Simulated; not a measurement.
# Sm2Ga2Re4, a composed functional: a self-consistent calculation at fixed positions

Program: an electronic-structure code (development build), plane waves with its own PAW datasets. The cell is a known structure type with other elements put in, at an estimated volume. It was generated, and needn't be a real material.

## Input

Lengths are in Å, energies in eV and positions fractional. Keys for the starting density, mixing and convergence are left out.

```yaml
crystal:
  lattice:
    - [3.905454, 0.0, 0.0]
    - [1.952727, -10.012673, 0.0]
    - [0.0, 0.0, -3.926483]
  atoms:
    - { symbol: Sm, position: [0.13863, 0.72274, 0.75] }
    - { symbol: Sm, position: [0.86137, 0.27726, 0.25] }
    - { symbol: Ga, position: [0.1538, 0.0, 0.0] }
    - { symbol: Ga, position: [0.8462, 0.0, 0.5] }
    - { symbol: Re, position: [0.40698, 0.18604, 0.75] }
    - { symbol: Re, position: [0.59302, 0.81396, 0.25] }
    - { symbol: Re, position: [0.75016, 0.49968, 0.75] }
    - { symbol: Re, position: [0.24984, 0.50032, 0.25] }
kpoints:
  mp_grid: { grid: [5, 2, 5], shift: [0.0, 0.0, 0.0] }
magnetization:
  spin_polarized: false
scf:
  occupations: { method: fermi_dirac }
  lower_state_search: "off"
hamiltonian:
  pseudopotentials: { kind: paw }
  xc:
    exchange: { pbe: { weight: 1.0, kappa: 0.53, mu: 0.1432 } }
    correlation: pbesol
basis:
  ecutwfc: 420
```

## Result

- Free energy: -66861.3358 eV per cell, -8357.6670 eV per atom (its zero depends on the PAW datasets)
- Energy extrapolated to zero smearing: -66860.7696 eV per cell
- Valence electrons: 118
- k-points at the start of the run: 18
- Spin: not polarised

Electrons near each atom are the smooth valence density's integral over a sphere (radii in Å: Sm 1.40, Ga 1.40, Re 1.40). The spheres may overlap, only waves up to 11 Å⁻¹ are summed, and the values aren't ionic charges.

| Atom | Electrons |
|---|---|
| Sm 1 | 14.04 |
| Sm 2 | 14.04 |
| Ga 3 | 12.53 |
| Ga 4 | 12.53 |
| Re 5 | 13.59 |
| Re 6 | 13.59 |
| Re 7 | 13.51 |
| Re 8 | 13.51 |

Long-wave Fourier components of the smooth valence density, as its integral over the cell times exp(-iG·r), in electrons:

| h k l | d, Å | Re | Im |
|---|---|---|---|
| 0 1 0 | 10.013 | 2.66 | 0.00 |
| 0 2 0 | 5.006 | 6.11 | 0.00 |
| 1 0 0 | 3.833 | 8.26 | 0.00 |
| 1 1 0 | 3.833 | 8.26 | 0.00 |
| 0 1 1 | 3.655 | -2.11 | 0.00 |
| 0 1 -1 | 3.655 | 2.11 | 0.00 |
| 1 2 0 | 3.371 | -2.47 | 0.00 |
| 1 -1 0 | 3.371 | -2.47 | 0.00 |
| 0 3 0 | 3.338 | -6.67 | 0.00 |
| 0 2 1 | 3.090 | 18.2 | 0.00 |
| 0 2 -1 | 3.090 | -18.2 | 0.00 |
| 1 3 0 | 2.796 | 19.2 | 0.00 |
| 1 -2 0 | 2.796 | 19.2 | 0.00 |
| 1 0 1 | 2.743 | 5.43 | -14.2 |

This state isn't known to be the ground state.
